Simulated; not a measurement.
# O7Se4, r2SCAN: a self-consistent calculation at fixed positions

Program: an electronic-structure code (development build), plane waves with its own PAW datasets. The cell is a crystal's, with a point defect. It was generated, and needn't be a real material.

## Input

Lengths are in Å, energies in eV and positions fractional. Keys for the starting density, mixing and convergence are left out.

```yaml
crystal:
  lattice:
    - [4.926675, -0.00396, -0.002642]
    - [-0.00349, 4.333092, -0.012705]
    - [-0.003922, -0.021403, 7.297616]
  atoms:
    - { symbol: O, position: [0.257074, 0.129345, 0.835206] }
    - { symbol: O, position: [0.736359, 0.849209, 0.33451] }
    - { symbol: O, position: [0.747522, 0.12027, 0.82392] }
    - { symbol: O, position: [0.50542, 0.685255, 0.992038] }
    - { symbol: O, position: [0.4918, 0.386298, 0.454894] }
    - { symbol: O, position: [0.99006, 0.774032, 0.671263] }
    - { symbol: O, position: [0.997478, 0.278609, 0.159669] }
    - { symbol: Se, position: [0.491413, 0.24553, 0.006142] }
    - { symbol: Se, position: [0.507523, 0.721905, 0.476172] }
    - { symbol: Se, position: [0.984026, 0.132548, 0.38678] }
    - { symbol: Se, position: [0.006845, 0.89982, 0.878025] }
kpoints:
  mp_grid: { grid: [4, 4, 3], shift: [0.0, 0.0, 0.5] }
magnetization:
  spin_polarized: false
scf:
  occupations: { method: cold, width: 0.244 }
  lower_state_search: "off"
hamiltonian:
  pseudopotentials: { kind: paw }
  xc: r2scan
total_charge: 2
basis:
  ecutwfc: 500
```

## Result

- Free energy: -25889.0965 eV per cell, -2353.5542 eV per atom (its zero depends on the PAW datasets)
- Energy extrapolated to zero smearing: -25889.0991 eV per cell
- Valence electrons: 104
- k-points at the start of the run: 26
- Spin: not polarised

Electrons near each atom are the smooth valence density's integral over a sphere (radii in Å: O 0.95, Se 1.40). The spheres may overlap, only waves up to 11 Å⁻¹ are summed, and the values aren't ionic charges.

| Atom | Electrons |
|---|---|
| O 1 | 5.94 |
| O 2 | 5.89 |
| O 3 | 5.81 |
| O 4 | 5.46 |
| O 5 | 5.99 |
| O 6 | 5.78 |
| O 7 | 5.50 |
| Se 8 | 15.35 |
| Se 9 | 17.10 |
| Se 10 | 15.30 |
| Se 11 | 17.53 |

Long-wave Fourier components of the smooth valence density, as its integral over the cell times exp(-iG·r), in electrons:

| h k l | d, Å | Re | Im |
|---|---|---|---|
| 0 0 1 | 7.298 | 2.90 | 2.00 |
| 1 0 0 | 4.927 | -0.76 | 6.32 |
| 0 1 0 | 4.333 | 21.0 | -3.68 |
| 1 0 -1 | 4.085 | -5.51 | -9.41 |
| 1 0 1 | 4.081 | 4.75 | -0.67 |
| 0 1 -1 | 3.735 | 15.2 | -21.9 |
| 0 1 1 | 3.716 | -3.45 | -6.46 |
| 0 0 2 | 3.649 | 21.7 | 32.6 |
| 1 -1 0 | 3.256 | 27.0 | 5.93 |
| 1 1 0 | 3.251 | 18.2 | 0.52 |
| 1 -1 1 | 2.978 | 15.2 | -23.7 |
| 1 1 -1 | 2.975 | 12.3 | 14.0 |
| 1 -1 -1 | 2.970 | -24.5 | -21.4 |
| 1 1 1 | 2.964 | -16.9 | 21.8 |

This state isn't known to be the ground state.
